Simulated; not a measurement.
# Sb4O8, r2SCAN: a self-consistent calculation at fixed positions

Program: an electronic-structure code (development build), plane waves with its own PAW datasets. The cell is a known structure type with other elements put in, then strained and with its atoms displaced. It was generated, and needn't be a real material. It carries a charge of -1 e.

## Input

Lengths are in Å, energies in eV and positions fractional. Keys for the starting density, mixing and convergence are left out.

```yaml
crystal:
  lattice:
    - [4.943554, 0.093208, 0.078864]
    - [0.13464, 7.28214, 0.081771]
    - [-0.251726, 0.056156, 5.517991]
  atoms:
    - { symbol: Sb, position: [0.685972, 0.231031, 0.072827] }
    - { symbol: Sb, position: [0.281656, 0.748265, 0.910089] }
    - { symbol: Sb, position: [0.203523, 0.265774, 0.663549] }
    - { symbol: Sb, position: [0.766887, 0.746484, 0.333448] }
    - { symbol: O, position: [0.851892, 0.267465, 0.837834] }
    - { symbol: O, position: [0.165343, 0.747015, 0.213321] }
    - { symbol: O, position: [0.341473, 0.264392, 0.055181] }
    - { symbol: O, position: [0.607153, 0.728274, 0.925976] }
    - { symbol: O, position: [0.79118, 0.057835, 0.274417] }
    - { symbol: O, position: [0.194543, 0.57199, 0.705136] }
    - { symbol: O, position: [0.164403, 0.935371, 0.7148] }
    - { symbol: O, position: [0.780052, 0.437444, 0.262272] }
kpoints:
  mp_grid: { grid: [4, 3, 3], shift: [0.0, 0.0, 0.0] }
magnetization:
  spin_polarized: false
scf:
  occupations: { method: tetrahedron }
  lower_state_search: "off"
hamiltonian:
  pseudopotentials: { kind: paw }
  xc: r2scan
total_charge: -1
basis:
  ecutwfc: 500
```

## Result

- Free energy: -30523.1647 eV per cell, -2543.5971 eV per atom (its zero depends on the PAW datasets)
- Valence electrons: 109
- k-points at the start of the run: 19
- Spin: not polarised

Electrons near each atom are the smooth valence density's integral over a sphere (radii in Å: Sb 1.40, O 0.95). The spheres may overlap, only waves up to 11 Å⁻¹ are summed, and the values aren't ionic charges.

| Atom | Electrons |
|---|---|
| Sb 1 | 15.93 |
| Sb 2 | 15.63 |
| Sb 3 | 12.95 |
| Sb 4 | 12.83 |
| O 5 | 6.16 |
| O 6 | 5.84 |
| O 7 | 5.89 |
| O 8 | 6.01 |
| O 9 | 5.88 |
| O 10 | 5.83 |
| O 11 | 5.79 |
| O 12 | 5.73 |

Long-wave Fourier components of the smooth valence density, as the integral over the cell of the density times exp(-iG·r), in electrons:

| h k l | d, Å | Re | Im |
|---|---|---|---|
| 0 1 0 | 7.277 | -2.10 | 0.68 |
| 0 0 1 | 5.520 | 19.0 | 0.66 |
| 1 0 0 | 4.939 | 3.66 | -0.95 |
| 0 1 1 | 4.445 | 5.66 | -4.57 |
| 0 1 -1 | 4.353 | -5.23 | -1.12 |
| 1 1 0 | 4.161 | 8.95 | 1.23 |
| 1 -1 0 | 4.016 | -7.15 | 2.41 |
| 1 0 -1 | 3.737 | -47.1 | -2.36 |
| 0 2 0 | 3.639 | -45.1 | -0.64 |
| 1 0 1 | 3.627 | 21.6 | 4.45 |
| 1 1 -1 | 3.344 | 9.63 | -1.04 |
| 1 -1 -1 | 3.306 | -9.31 | -0.23 |
| 1 1 1 | 3.302 | 30.5 | 1.52 |
| 1 -1 1 | 3.193 | -29.7 | -1.09 |

This state isn't known to be the ground state.
